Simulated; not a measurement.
# ErFe6, r2SCAN: a self-consistent calculation at fixed positions

Program: an electronic-structure code (development build), plane waves with its own PAW datasets. The system is an isolated atom, molecule or cluster in a periodic box.

## Input

Lengths are in Å, energies in eV and positions fractional. Keys for the starting density, mixing and convergence are left out.

```yaml
crystal:
  lattice:
    - [14.451892, 0.0, 0.0]
    - [0.0, 13.738524, 0.0]
    - [0.0, 0.0, 14.688178]
  atoms:
    - { symbol: Er, position: [0.501875199, 0.502127987, 0.499286176] }
    - { symbol: Fe, position: [0.637824218, 0.389867167, 0.487473171] }
    - { symbol: Fe, position: [0.544691367, 0.58532275, 0.356349519] }
    - { symbol: Fe, position: [0.406489843, 0.38098162, 0.409611536] }
    - { symbol: Fe, position: [0.595658673, 0.61901838, 0.589672972] }
    - { symbol: Fe, position: [0.45602066, 0.415262356, 0.643650481] }
    - { symbol: Fe, position: [0.362175782, 0.609853067, 0.515394903] }
kpoints:
  mp_grid: { grid: [1, 1, 1], shift: [0.0, 0.0, 0.0] }
magnetization:
  spin_polarized: false
scf:
  occupations: { method: fermi_dirac }
hamiltonian:
  pseudopotentials: { kind: paw }
  xc: r2scan
basis:
  ecutwfc: 500
```

## Result

- Free energy: -38972.4314 eV per cell, -5567.4902 eV per atom (its zero depends on the PAW datasets)
- Energy extrapolated to zero smearing: -38971.9737 eV per cell
- Valence electrons: 118
- k-points at the start of the run: 1
- Spin: not polarised

Electrons near each atom are the smooth valence density's integral over a sphere (radii in Å: Er 1.40, Fe 1.40). The spheres may overlap, only waves up to 11 Å⁻¹ are summed, and the values aren't ionic charges.

| Atom | Electrons |
|---|---|
| Er 1 | 20.51 |
| Fe 2 | 14.98 |
| Fe 3 | 15.00 |
| Fe 4 | 14.97 |
| Fe 5 | 14.99 |
| Fe 6 | 14.97 |
| Fe 7 | 14.97 |

Long-wave Fourier components of the smooth valence density, as its integral over the cell times exp(-iG·r), in electrons:

| h k l | d, Å | Re | Im |
|---|---|---|---|
| 0 0 1 | 14.688 | -98.9 | 0.12 |
| 1 0 0 | 14.452 | -98.2 | 0.50 |
| 0 1 0 | 13.739 | -95.7 | 0.32 |
| 1 0 1 | 10.302 | 80.7 | -0.47 |
| 1 0 -1 | 10.302 | 81.7 | -0.49 |
| 0 1 1 | 10.034 | 79.7 | -0.40 |
| 0 1 -1 | 10.034 | 81.0 | -0.20 |
| 1 1 0 | 9.957 | 79.7 | -0.64 |
| 1 -1 0 | 9.957 | 81.8 | -0.18 |
| 1 1 1 | 8.242 | -71.0 | 0.75 |
| 1 1 -1 | 8.242 | -67.3 | 0.50 |
| 1 -1 1 | 8.242 | -63.9 | 0.04 |
| 1 -1 -1 | 8.242 | -65.6 | 0.29 |
| 0 0 2 | 7.344 | 55.7 | -0.29 |

This state isn't known to be the ground state.
